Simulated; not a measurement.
# LiOsF6, HSE06: a self-consistent calculation at fixed positions

Program: an electronic-structure code (development build), plane waves with its own PAW datasets. The cell is a known structure type with other elements put in, at an estimated volume. It was generated, and needn't be a real material.

## Input

Lengths are in Å, energies in eV and positions fractional. Keys for the starting density, mixing and convergence are left out.

```yaml
crystal:
  lattice:
    - [2.550241, 4.417147, 0.0]
    - [-2.550241, 4.417147, 0.0]
    - [-2.550241, 1.472379, 4.576999]
  atoms:
    - { symbol: Li, position: [0.5, 0.0, 0.5] }
    - { symbol: Os, position: [0.0, 0.0, 0.0] }
    - { symbol: F, position: [0.238, 0.1248, 0.7609] }
    - { symbol: F, position: [0.6372, 0.4771, 0.7609] }
    - { symbol: F, position: [0.8857, 0.8763, 0.7609] }
    - { symbol: F, position: [0.762, 0.8752, 0.2391] }
    - { symbol: F, position: [0.3628, 0.5229, 0.2391] }
    - { symbol: F, position: [0.1143, 0.1237, 0.2391] }
kpoints:
  mp_grid: { grid: [3, 3, 2], shift: [0, 0, 0] }
magnetization:
  spin_polarized: false
scf:
  occupations: { method: gaussian, width: 0.0214 }
hamiltonian:
  pseudopotentials: { kind: paw }
  xc: hse06
basis:
  ecutwfc: 420
```

## Result

The hybrid ran on the mesh above. Its free energy and density were then corrected to a 4×5×4 mesh, by adding the change that a PBE run showed between the two meshes.

- Free energy: -16437.9764 eV per cell, -2054.7471 eV per atom (its zero depends on the PAW datasets)
- Valence electrons: 61
- k-points at the start of the run: 10
- Spin: not polarised

Electrons near each atom are the smooth valence density's integral over a sphere (radii in Å: Li 1.40, Os 1.40, F 0.96). The spheres may overlap, only waves up to 11 Å⁻¹ are summed, and the values aren't ionic charges.

| Atom | Electrons |
|---|---|
| Li 1 | 3.17 |
| Os 2 | 15.67 |
| F 3 | 6.76 |
| F 4 | 6.76 |
| F 5 | 6.76 |
| F 6 | 6.76 |
| F 7 | 6.76 |
| F 8 | 6.76 |

Long-wave Fourier components of the smooth valence density, as its integral over the cell times exp(-iG·r), in electrons:

| h k l | d, Å | Re | Im |
|---|---|---|---|
| 0 0 1 | 4.577 | 12.2 | 0.00 |
| 0 1 1 | 4.205 | 11.3 | 0.00 |
| 1 0 0 | 4.205 | 11.3 | 0.00 |
| 1 1 0 | 4.205 | 11.3 | 0.00 |
| 0 1 0 | 3.715 | 17.5 | 0.00 |
| 1 0 -1 | 3.715 | 17.5 | 0.00 |
| 1 1 1 | 3.715 | 17.5 | 0.00 |
| 1 0 1 | 2.711 | 5.55 | 0.00 |
| 1 1 -1 | 2.711 | 5.54 | 0.00 |
| 0 1 2 | 2.711 | 5.39 | 0.00 |
| 1 -1 -1 | 2.550 | -4.87 | 0.00 |
| 1 2 1 | 2.550 | -4.84 | 0.00 |
| 2 1 0 | 2.550 | -4.79 | 0.00 |
| 0 1 -1 | 2.332 | 4.02 | 0.00 |

This state isn't known to be the ground state.
